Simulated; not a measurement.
# Si2Li2Be2, RPBE: a self-consistent calculation at fixed positions

Program: an electronic-structure code (development build), plane waves with its own PAW datasets. The cell is disordered. It was generated, and needn't be a real material.

## Input

Lengths are in Å, energies in eV and positions fractional. Keys for the starting density, mixing and convergence are left out.

```yaml
crystal:
  lattice:
    - [4.731771, 0.05363, -0.812788]
    - [0.159974, 4.109699, -0.466739]
    - [0.959445, -0.583798, 3.899459]
  atoms:
    - { symbol: Si, position: [0.650559, 0.757751, 0.83283] }
    - { symbol: Si, position: [0.380431, 0.881847, 0.360151] }
    - { symbol: Li, position: [0.797159, 0.190491, 0.481545] }
    - { symbol: Li, position: [0.102302, 0.005648, 0.912134] }
    - { symbol: Be, position: [0.995034, 0.580267, 0.191572] }
    - { symbol: Be, position: [0.308783, 0.446817, 0.592638] }
kpoints:
  mp_grid: { grid: [4, 5, 5], shift: [0.5, 0.5, 0.0] }
magnetization:
  spin_polarized: false
scf:
  occupations: { method: fermi_dirac }
  lower_state_search: "off"
hamiltonian:
  pseudopotentials: { kind: paw }
  xc: rpbe
basis:
  ecutwfc: 420
```

## Result

- Free energy: -1874.1311 eV per cell, -312.3552 eV per atom (its zero depends on the PAW datasets)
- Energy extrapolated to zero smearing: -1874.1013 eV per cell
- Valence electrons: 18
- k-points at the start of the run: 50
- Spin: not polarised

Electrons near each atom are the smooth valence density's integral over a sphere (radii in Å: Si 1.40, Li 1.40, Be 1.31). The spheres may overlap, only waves up to 11 Å⁻¹ are summed, and the values aren't ionic charges.

| Atom | Electrons |
|---|---|
| Si 1 | 3.42 |
| Si 2 | 3.55 |
| Li 3 | 3.10 |
| Li 4 | 3.23 |
| Be 5 | 1.72 |
| Be 6 | 1.97 |

Long-wave Fourier components of the smooth valence density, as its integral over the cell times exp(-iG·r), in electrons:

| h k l | d, Å | Re | Im |
|---|---|---|---|
| 1 0 0 | 4.772 | 0.16 | 0.04 |
| 0 1 0 | 4.001 | 2.71 | 1.25 |
| 0 0 1 | 3.922 | -1.04 | 0.74 |
| 0 1 -1 | 3.229 | 0.92 | 1.71 |
| 1 1 0 | 3.207 | 1.82 | -2.03 |
| 1 0 1 | 3.170 | 1.00 | -1.16 |
| 1 -1 0 | 2.941 | -0.25 | 0.82 |
| 1 0 -1 | 2.907 | 1.45 | -1.61 |
| 1 -1 1 | 2.676 | 2.97 | 0.34 |
| 1 1 -1 | 2.672 | -1.28 | -1.44 |
| 0 1 1 | 2.507 | 0.58 | 2.26 |
| 2 0 0 | 2.386 | -0.92 | -0.48 |
| 1 1 1 | 2.329 | -0.28 | -0.56 |
| 2 1 0 | 2.133 | 0.72 | 0.07 |

This state isn't known to be the ground state.
